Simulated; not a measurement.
# Rb4Pb2Au2O8, LDA: a self-consistent calculation at fixed positions

Program: an electronic-structure code (development build), plane waves with its own PAW datasets. The cell is a known structure type with other elements put in, at an estimated volume. It was generated, and needn't be a real material.

## Input

Lengths are in Å, energies in eV and positions fractional. Keys for the starting density, mixing and convergence are left out.

```yaml
crystal:
  lattice:
    - [6.133721, 0.0, 0.0]
    - [0.0, 6.210863, 0.0]
    - [-0.319747, 0.0, 8.248131]
  atoms:
    - { symbol: Rb, position: [0.29985, 0.25, 0.50484] }
    - { symbol: Rb, position: [0.70015, 0.75, 0.49516] }
    - { symbol: Rb, position: [0.85438, 0.25, 0.82005] }
    - { symbol: Rb, position: [0.14562, 0.75, 0.17995] }
    - { symbol: Pb, position: [0.78706, 0.25, 0.25549] }
    - { symbol: Pb, position: [0.21294, 0.75, 0.74451] }
    - { symbol: Au, position: [0.3668, 0.25, 0.0259] }
    - { symbol: Au, position: [0.6332, 0.75, 0.9741] }
    - { symbol: O, position: [0.7983, 0.25, 0.4681] }
    - { symbol: O, position: [0.2017, 0.75, 0.5319] }
    - { symbol: O, position: [0.0524, 0.25, 0.1793] }
    - { symbol: O, position: [0.9476, 0.75, 0.8207] }
    - { symbol: O, position: [0.6402, 0.0223, 0.1813] }
    - { symbol: O, position: [0.3598, 0.5223, 0.8187] }
    - { symbol: O, position: [0.3598, 0.9777, 0.8187] }
    - { symbol: O, position: [0.6402, 0.4777, 0.1813] }
kpoints:
  mp_grid: { grid: [3, 3, 3], shift: [0.0, 0.5, 0.5] }
magnetization:
  spin_polarized: false
scf:
  occupations: { method: fermi_dirac }
  lower_state_search: "off"
hamiltonian:
  pseudopotentials: { kind: paw }
  xc: lda
basis:
  ecutwfc: 420
```

## Result

- Free energy: -66038.9782 eV per cell, -4127.4361 eV per atom (its zero depends on the PAW datasets)
- Energy extrapolated to zero smearing: -66038.8145 eV per cell
- Valence electrons: 150
- k-points at the start of the run: 10
- Spin: not polarised

Electrons near each atom are the smooth valence density's integral over a sphere (radii in Å: Rb 1.40, Pb 1.40, Au 1.40, O 0.95). The spheres may overlap, only waves up to 11 Å⁻¹ are summed, and the values aren't ionic charges.

| Atom | Electrons |
|---|---|
| Rb 1 | 7.44 |
| Rb 2 | 7.44 |
| Rb 3 | 7.44 |
| Rb 4 | 7.44 |
| Pb 5 | 14.38 |
| Pb 6 | 14.38 |
| Au 7 | 17.56 |
| Au 8 | 17.56 |
| O 9 | 5.77 |
| O 10 | 5.77 |
| O 11 | 5.75 |
| O 12 | 5.75 |
| O 13 | 5.71 |
| O 14 | 5.71 |
| O 15 | 5.71 |
| O 16 | 5.71 |

Long-wave Fourier components of the smooth valence density, as its integral over the cell times exp(-iG·r), in electrons:

| h k l | d, Å | Re | Im |
|---|---|---|---|
| 0 0 1 | 8.248 | 28.3 | 0.00 |
| 1 0 0 | 6.129 | -12.9 | 0.00 |
| 1 0 -1 | 5.013 | -40.5 | 0.00 |
| 0 1 1 | 4.962 | -29.2 | 0.00 |
| 0 1 -1 | 4.962 | 29.2 | 0.00 |
| 1 0 1 | 4.831 | 3.96 | 0.00 |
| 1 1 0 | 4.363 | 4.38 | 0.00 |
| 1 -1 0 | 4.363 | -4.38 | 0.00 |
| 0 0 2 | 4.124 | 2.15 | 0.00 |
| 1 1 -1 | 3.901 | -14.3 | 0.00 |
| 1 -1 -1 | 3.901 | 14.3 | 0.00 |
| 1 1 1 | 3.813 | -20.5 | 0.00 |
| 1 -1 1 | 3.813 | 20.5 | 0.00 |
| 1 0 -2 | 3.485 | -13.7 | 0.00 |

This state isn't known to be the ground state.
